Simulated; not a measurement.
# SnOYb3, PBE +U: a self-consistent calculation at fixed positions

Program: an electronic-structure code (development build), plane waves with its own PAW datasets. The cell is strained, with displaced atoms. It was generated, and needn't be a real material.

## Input

Lengths are in Å, energies in eV and positions fractional. Keys for the starting density, mixing and convergence are left out.

```yaml
crystal:
  lattice:
    - [4.707711, -0.005298, -0.053591]
    - [-0.005298, 4.668313, 0.050187]
    - [-0.053591, 0.050187, 4.763818]
  atoms:
    - { symbol: Sn, position: [0.012383, 0.014913, 0.981838] }
    - { symbol: O, position: [0.514525, 0.514308, 0.490272] }
    - { symbol: Yb, position: [0.015156, 0.486307, 0.492783], spin: 1, spin_axis: [0.15959, -0.91972, -0.35867] }
    - { symbol: Yb, position: [0.490882, 0.018287, 0.524682], spin: 1, spin_axis: [0.43223, 0.26131, -0.86307] }
    - { symbol: Yb, position: [0.510472, 0.509756, 0.992687], spin: 1, spin_axis: [-0.88745, 0.38258, -0.25705] }
kpoints:
  mp_grid: { grid: [4, 4, 4], shift: [0.5, 0.5, 0.5] }
magnetization:
  noncollinear: true
  spin_orbit: false
scf:
  occupations: { method: gaussian, width: 0.0272 }
hamiltonian:
  pseudopotentials: { kind: paw }
  xc: pbe
  hubbard:
    projectors: all-electron-ortho-atomic
    sites: [{ species: Yb, l: f, u_eff: 2.06 }]
basis:
  ecutwfc: 420
```

## Result

- Free energy: -47981.1263 eV per cell, -9596.2253 eV per atom (its zero depends on the PAW datasets)
- Energy extrapolated to zero smearing: -47981.1263 eV per cell
- Valence electrons: 92
- k-points at the start of the run: 64
- Spin: spinor wavefunctions, with every site's spin moment under 0.01 μB

Electrons near each atom are the smooth valence density's integral over a sphere (radii in Å: Sn 1.40, O 0.95, Yb 1.40). The spheres may overlap, only waves up to 11 Å⁻¹ are summed, and the values aren't ionic charges.

| Atom | Electrons |
|---|---|
| Sn 1 | 12.39 |
| O 2 | 5.71 |
| Yb 3 | 22.23 |
| Yb 4 | 22.25 |
| Yb 5 | 22.21 |

Eigenvalues of the Hubbard occupation matrices (spin and orbital together):

- Yb 3 4f: 0.98 0.98 0.98 0.98 0.99 0.99 0.99 0.99 0.99 0.99 0.99 0.99 0.99 0.99
- Yb 4 4f: 0.98 0.98 0.98 0.98 0.99 0.99 0.99 0.99 0.99 0.99 0.99 0.99 0.99 0.99
- Yb 5 4f: 0.98 0.98 0.98 0.98 0.99 0.99 0.99 0.99 0.99 0.99 0.99 0.99 0.99 0.99

Long-wave Fourier components of the smooth valence density, as its integral over the cell times exp(-iG·r), in electrons:

| h k l | d, Å | Re | Im |
|---|---|---|---|
| 0 0 1 | 4.762 | -14.2 | 4.09 |
| 1 0 0 | 4.707 | -14.4 | -2.13 |
| 0 1 0 | 4.668 | -14.4 | -3.36 |
| 1 0 -1 | 3.386 | -4.11 | 5.70 |
| 0 1 1 | 3.369 | -3.28 | 7.31 |
| 1 -1 0 | 3.317 | -3.25 | 0.21 |
| 1 1 0 | 3.311 | -4.12 | -3.42 |
| 1 0 1 | 3.310 | -3.86 | -0.30 |
| 0 1 -1 | 3.299 | -3.96 | -0.67 |
| 1 -1 -1 | 2.763 | 49.0 | 0.26 |
| 1 1 -1 | 2.720 | 49.2 | -3.08 |
| 1 1 1 | 2.717 | 49.3 | -3.89 |
| 1 -1 1 | 2.683 | 49.0 | -0.49 |
| 0 0 2 | 2.381 | 51.5 | 0.19 |

This state isn't known to be the ground state.
